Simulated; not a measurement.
# Rh2Ag2O4, r2SCAN +U with spin-orbit coupling: a self-consistent calculation at fixed positions

Program: an electronic-structure code (development build), plane waves with its own PAW datasets. The cell is a known structure type with other elements put in, at an estimated volume. It was generated, and needn't be a real material.

## Input

Lengths are in Å, energies in eV and positions fractional. Keys for the starting density, mixing and convergence are left out.

```yaml
crystal:
  lattice:
    - [1.618114, 2.802658, 0.0]
    - [4.85434, -2.802658, 0.0]
    - [-1.618113, 0.934219, 5.107955]
  atoms:
    - { symbol: Rh, position: [0.0, 0.0, 0.0], spin: 1, spin_axis: [-0.2975, 0.17176, 0.93914] }
    - { symbol: Rh, position: [0.5, 0.5, 0.0], spin: -1, spin_axis: [-0.2975, 0.17176, 0.93914] }
    - { symbol: Ag, position: [0.0, 0.5, 0.5] }
    - { symbol: Ag, position: [0.5, 0.0, 0.5] }
    - { symbol: O, position: [0.0, 0.25, 0.75] }
    - { symbol: O, position: [0.5, 0.75, 0.75] }
    - { symbol: O, position: [0.0, 0.75, 0.25] }
    - { symbol: O, position: [0.5, 0.25, 0.25] }
kpoints:
  mp_grid: { grid: [6, 4, 4], shift: [0.5, 0.5, 0.5] }
magnetization:
  noncollinear: true
  spin_orbit: true
scf:
  occupations: { method: fermi_dirac }
hamiltonian:
  pseudopotentials: { kind: paw_fr }
  xc: r2scan
  hubbard:
    projectors: all-electron-ortho-atomic
    sites: [{ species: Rh, l: d, u_eff: 3.02 }]
basis:
  ecutwfc: 500
```

## Result

- Free energy: -30271.7896 eV per cell, -3783.9737 eV per atom (its zero depends on the PAW datasets)
- Energy extrapolated to zero smearing: -30271.7836 eV per cell
- Valence electrons: 96
- k-points at the start of the run: 48
- Spin: spinor wavefunctions
- Total spin moment of the cell: about (0.0, 0.0, 0.0) μB

Electrons near each atom are the smooth valence density's integral over a sphere (radii in Å: Rh 1.40, Ag 1.40, O 0.95). The spheres may overlap, only waves up to 11 Å⁻¹ are summed, and the values aren't ionic charges. The spin moments are the program's own, under a smooth weight round each atom that overlaps its neighbours', so an atom can show some of a neighbour's spin and they needn't add up to the total.

| Atom | Electrons | Spin moment (x, y, z), μB |
|---|---|---|
| Rh 1 | 15.92 | -0.01, 0.00, 0.01 |
| Rh 2 | 15.92 | 0.01, 0.00, -0.01 |
| Ag 3 | 18.18 | 0.00, 0.00, -0.01 |
| Ag 4 | 18.18 | 0.00, 0.00, 0.01 |
| O 5 | 5.60 | 0.00, 0.00, 0.00 |
| O 6 | 5.60 | 0.00, 0.00, 0.00 |
| O 7 | 5.60 | 0.00, 0.00, 0.00 |
| O 8 | 5.60 | 0.00, 0.00, 0.00 |

Eigenvalues of the Hubbard occupation matrices (spin and orbital together):

- Rh 1 4d: 0.42 0.42 0.43 0.43 1.00 1.00 1.00 1.00 1.00 1.00
- Rh 2 4d: 0.42 0.42 0.43 0.43 1.00 1.00 1.00 1.00 1.00 1.00

Long-wave Fourier components of the smooth valence density, as the integral over the cell of the density times exp(-iG·r), in electrons:

| h k l | d, Å | Re | Im |
|---|---|---|---|
| 0 0 1 | 5.108 | -4.18 | 0.00 |
| 1 -1 0 | 2.757 | -4.05 | 0.00 |
| 1 1 0 | 2.757 | -4.05 | 0.00 |
| 0 2 -1 | 2.757 | -4.05 | 0.00 |
| 1 -1 1 | 2.632 | 25.7 | 0.00 |
| 1 1 -1 | 2.632 | 25.7 | 0.00 |
| 0 2 0 | 2.632 | 25.7 | 0.00 |
| 0 0 2 | 2.554 | 24.9 | 0.00 |
| 1 -1 -1 | 2.262 | 49.5 | 0.00 |
| 1 1 1 | 2.262 | 49.5 | 0.00 |
| 0 2 -2 | 2.262 | 49.5 | 0.00 |
| 1 -1 2 | 2.068 | -3.51 | 0.00 |
| 1 1 -2 | 2.068 | -3.51 | 0.00 |
| 0 2 1 | 2.068 | -3.51 | 0.00 |

This state isn't known to be the ground state.
